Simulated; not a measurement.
# Li4Ir4Si4, RPBE +U: a self-consistent calculation at fixed positions

Program: an electronic-structure code (development build), plane waves with its own PAW datasets. The cell is a known structure type with other elements put in, then strained and with its atoms displaced. It was generated, and needn't be a real material.

## Input

Lengths are in Å, energies in eV and positions fractional. Keys for the starting density, mixing and convergence are left out.

```yaml
crystal:
  lattice:
    - [-0.001093, 4.891664, 3.272283]
    - [-0.002035, -4.882444, 3.258483]
    - [5.592514, -0.004071, -3.268059]
  atoms:
    - { symbol: Li, position: [0.460476, 0.492364, 0.967407] }
    - { symbol: Li, position: [0.003471, 0.525092, 0.492946] }
    - { symbol: Li, position: [0.997508, 0.498747, 0.98437] }
    - { symbol: Li, position: [0.992563, 0.99789, 0.547992] }
    - { symbol: Ir, position: [0.52577, 0.292502, 0.579321] }
    - { symbol: Ir, position: [0.264216, 0.027923, 0.98357] }
    - { symbol: Ir, position: [0.461058, 0.752447, 0.500429] }
    - { symbol: Ir, position: [0.741525, 0.000677, 0.012777] }
    - { symbol: Si, position: [0.237864, 0.282305, 0.241609] }
    - { symbol: Si, position: [0.608719, 0.964383, 0.284503] }
    - { symbol: Si, position: [0.84173, 0.696849, 0.751623] }
    - { symbol: Si, position: [0.445899, 0.040224, 0.742342] }
kpoints:
  mp_grid: { grid: [4, 4, 3], shift: [0.5, 0.5, 0.5] }
magnetization:
  spin_polarized: false
scf:
  occupations: { method: gaussian, width: 0.2138 }
  lower_state_search: "off"
hamiltonian:
  pseudopotentials: { kind: paw }
  xc: rpbe
  hubbard:
    projectors: all-electron-ortho-atomic
    sites: [{ species: Ir, l: d, u: 1.65, j: 0.62 }]
basis:
  ecutwfc: 420
```

## Result

- Free energy: -51169.7143 eV per cell, -4264.1429 eV per atom (its zero depends on the PAW datasets)
- Energy extrapolated to zero smearing: -51169.6740 eV per cell
- Valence electrons: 96
- k-points at the start of the run: 24
- Spin: not polarised

Electrons near each atom are the smooth valence density's integral over a sphere (radii in Å: Li 1.40, Ir 1.40, Si 1.40). The spheres may overlap, only waves up to 11 Å⁻¹ are summed, and the values aren't ionic charges.

| Atom | Electrons |
|---|---|
| Li 1 | 2.98 |
| Li 2 | 2.99 |
| Li 3 | 2.83 |
| Li 4 | 3.03 |
| Ir 5 | 16.70 |
| Ir 6 | 16.80 |
| Ir 7 | 16.59 |
| Ir 8 | 16.46 |
| Si 9 | 4.68 |
| Si 10 | 4.12 |
| Si 11 | 4.60 |
| Si 12 | 5.92 |

Eigenvalues of the Hubbard occupation matrices (for one spin):

- Ir 5 5d: 0.80 0.83 0.84 0.85 0.88
- Ir 6 5d: 0.79 0.83 0.84 0.86 0.88
- Ir 7 5d: 0.78 0.82 0.84 0.86 0.88
- Ir 8 5d: 0.76 0.81 0.84 0.86 0.88

Long-wave Fourier components of the smooth valence density, as its integral over the cell times exp(-iG·r), in electrons:

| h k l | d, Å | Re | Im |
|---|---|---|---|
| 0 0 1 | 5.591 | 1.12 | 8.78 |
| 1 0 -1 | 4.891 | 20.1 | 6.10 |
| 1 0 0 | 4.888 | -26.9 | -1.25 |
| 1 -1 0 | 4.887 | -1.41 | -0.94 |
| 0 1 -1 | 4.881 | 22.0 | -3.70 |
| 0 1 0 | 4.878 | 22.8 | -1.87 |
| 1 -1 1 | 3.680 | 14.8 | -0.01 |
| 1 -1 -1 | 3.679 | -9.24 | -1.44 |
| 1 1 -1 | 3.265 | -7.29 | -0.36 |
| 1 0 -2 | 3.075 | -16.9 | -8.89 |
| 1 0 1 | 3.073 | 14.1 | -3.97 |
| 0 1 -2 | 3.073 | 21.4 | 2.73 |
| 0 1 1 | 3.070 | 21.7 | -5.10 |
| 2 -1 -1 | 2.824 | -20.3 | -3.20 |

This state isn't known to be the ground state.
